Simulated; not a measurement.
# Sr2Hg6Ti2Si2Tb2, PBE: a self-consistent calculation at fixed positions

Program: an electronic-structure code (development build), plane waves with its own PAW datasets. The cell is a stack of two films. It was generated, and needn't be a real material.

## Input

Lengths are in Å, energies in eV and positions fractional. Keys for the starting density, mixing and convergence are left out.

```yaml
crystal:
  lattice:
    - [4.648421, -0.135446, -0.20127]
    - [0.135446, -4.210915, -0.029352]
    - [-0.833242, 0.121517, 18.531083]
  atoms:
    - { symbol: Sr, position: [0.808746, 0.072871, 0.230265] }
    - { symbol: Sr, position: [0.822783, 0.098883, 0.523683] }
    - { symbol: Hg, position: [0.27977, 0.591573, 0.231292] }
    - { symbol: Hg, position: [0.262281, 0.593183, 0.53654] }
    - { symbol: Hg, position: [0.334332, 0.064413, 0.070514] }
    - { symbol: Hg, position: [0.26836, 0.108135, 0.387939] }
    - { symbol: Hg, position: [0.850315, 0.582297, 0.073928] }
    - { symbol: Hg, position: [0.805176, 0.571904, 0.385567] }
    - { symbol: Ti, position: [0.490557, 0.236973, 0.811733] }
    - { symbol: Ti, position: [0.97837, 0.719985, 0.814419] }
    - { symbol: Si, position: [0.511381, 0.70287, 0.897494] }
    - { symbol: Si, position: [0.03607, 0.215849, 0.736541] }
    - { symbol: Tb, position: [0.54916, 0.756317, 0.6926] }
    - { symbol: Tb, position: [0.011462, 0.233756, 0.935549] }
kpoints:
  mp_grid: { grid: [4, 4, 1], shift: [0.5, 0.0, 0.5] }
magnetization:
  spin_polarized: false
scf:
  occupations: { method: fermi_dirac }
  lower_state_search: "off"
hamiltonian:
  pseudopotentials: { kind: paw }
  xc: pbe
basis:
  ecutwfc: 420
```

## Result

- Free energy: -116121.3033 eV per cell, -8294.3788 eV per atom (its zero depends on the PAW datasets)
- Energy extrapolated to zero smearing: -116120.3924 eV per cell
- Valence electrons: 210
- k-points at the start of the run: 8
- Spin: not polarised

Electrons near each atom are the smooth valence density's integral over a sphere (radii in Å: Sr 1.40, Hg 1.40, Ti 1.40, Si 1.40, Tb 1.40). The spheres may overlap, only waves up to 11 Å⁻¹ are summed, and the values aren't ionic charges.

| Atom | Electrons |
|---|---|
| Sr 1 | 8.06 |
| Sr 2 | 8.10 |
| Hg 3 | 18.61 |
| Hg 4 | 18.66 |
| Hg 5 | 18.57 |
| Hg 6 | 18.56 |
| Hg 7 | 18.56 |
| Hg 8 | 18.58 |
| Ti 9 | 10.96 |
| Ti 10 | 10.93 |
| Si 11 | 3.28 |
| Si 12 | 3.40 |
| Tb 13 | 16.89 |
| Tb 14 | 16.90 |

Long-wave Fourier components of the smooth valence density, as its integral over the cell times exp(-iG·r), in electrons:

| h k l | d, Å | Re | Im |
|---|---|---|---|
| 0 0 1 | 18.477 | 2.75 | -13.5 |
| 0 0 2 | 9.239 | 7.88 | 10.0 |
| 0 0 3 | 6.159 | -3.02 | -26.2 |
| 1 0 0 | 4.628 | 6.74 | -17.6 |
| 0 0 4 | 4.619 | -1.78 | -15.2 |
| 1 0 -1 | 4.585 | 24.6 | 15.5 |
| 1 0 1 | 4.400 | 1.92 | -2.58 |
| 1 0 -2 | 4.291 | 25.0 | -24.0 |
| 0 1 0 | 4.205 | -15.4 | 9.03 |
| 0 1 -1 | 4.109 | 12.4 | -23.2 |
| 0 1 1 | 4.092 | 5.45 | -9.76 |
| 1 0 2 | 4.000 | 16.4 | 14.0 |
| 1 0 -3 | 3.866 | -22.0 | -0.15 |
| 0 1 -2 | 3.841 | -22.6 | -21.3 |

This state isn't known to be the ground state.
